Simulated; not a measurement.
# B2Ni8La2, r2SCAN: a self-consistent calculation at fixed positions

Program: an electronic-structure code (development build), plane waves with its own PAW datasets. The cell is strained, with displaced atoms. It was generated, and needn't be a real material.

## Input

Lengths are in Å, energies in eV and positions fractional. Keys for the starting density, mixing and convergence are left out.

```yaml
crystal:
  lattice:
    - [2.599337, 4.330859, -0.099016]
    - [-2.662143, 4.367126, -0.030194]
    - [-0.092553, -0.100322, 7.029234]
  atoms:
    - { symbol: B, position: [0.333261, 0.33134, 0.493454] }
    - { symbol: B, position: [0.662208, 0.671203, 0.499136] }
    - { symbol: Ni, position: [0.497823, 0.510748, 0.261297] }
    - { symbol: Ni, position: [0.508468, 0.007236, 0.249231] }
    - { symbol: Ni, position: [0.996273, 0.494288, 0.25479] }
    - { symbol: Ni, position: [0.994764, 0.505567, 0.741723] }
    - { symbol: Ni, position: [0.496155, 0.001749, 0.741394] }
    - { symbol: Ni, position: [0.497351, 0.495519, 0.740374] }
    - { symbol: Ni, position: [0.339308, 0.334761, 0.997701] }
    - { symbol: Ni, position: [0.674126, 0.664378, 0.000861] }
    - { symbol: La, position: [0.999967, 0.001808, 0.494576] }
    - { symbol: La, position: [0.00373, 0.995083, 0.999564] }
kpoints:
  mp_grid: { grid: [4, 4, 3], shift: [0.5, 0.0, 0.0] }
magnetization:
  spin_polarized: false
scf:
  occupations: { method: fermi_dirac, width: 0.0481 }
  lower_state_search: "off"
hamiltonian:
  pseudopotentials: { kind: paw }
  xc: r2scan
basis:
  ecutwfc: 500
```

## Result

- Free energy: -59607.1703 eV per cell, -4967.2642 eV per atom (its zero depends on the PAW datasets)
- Energy extrapolated to zero smearing: -59607.1399 eV per cell
- Valence electrons: 172
- k-points at the start of the run: 24
- Spin: not polarised

Electrons near each atom are the smooth valence density's integral over a sphere (radii in Å: B 1.15, Ni 1.38, La 1.40). The spheres may overlap, only waves up to 11 Å⁻¹ are summed, and the values aren't ionic charges.

| Atom | Electrons |
|---|---|
| B 1 | 2.63 |
| B 2 | 2.64 |
| Ni 3 | 17.99 |
| Ni 4 | 17.93 |
| Ni 5 | 17.95 |
| Ni 6 | 17.90 |
| Ni 7 | 17.89 |
| Ni 8 | 17.96 |
| Ni 9 | 18.05 |
| Ni 10 | 18.06 |
| La 11 | 8.30 |
| La 12 | 8.35 |

Long-wave Fourier components of the smooth valence density, as its integral over the cell times exp(-iG·r), in electrons:

| h k l | d, Å | Re | Im |
|---|---|---|---|
| 0 0 1 | 7.025 | 24.4 | -0.27 |
| 0 1 0 | 4.530 | -36.2 | -0.18 |
| 1 0 0 | 4.471 | -35.9 | 1.34 |
| 1 1 0 | 4.347 | -35.7 | 0.88 |
| 1 0 -1 | 3.838 | -12.8 | 0.78 |
| 0 1 1 | 3.820 | -11.1 | -0.10 |
| 0 1 -1 | 3.794 | -11.1 | 0.37 |
| 1 1 -1 | 3.746 | -12.0 | 1.00 |
| 1 0 1 | 3.709 | -10.2 | 0.31 |
| 1 1 1 | 3.649 | -13.8 | 0.52 |
| 0 0 2 | 3.513 | -44.3 | -1.25 |
| 1 0 -2 | 2.814 | 18.5 | -1.04 |
| 0 1 2 | 2.786 | 18.9 | -0.88 |
| 1 1 -2 | 2.772 | 19.3 | -2.27 |

This state isn't known to be the ground state.
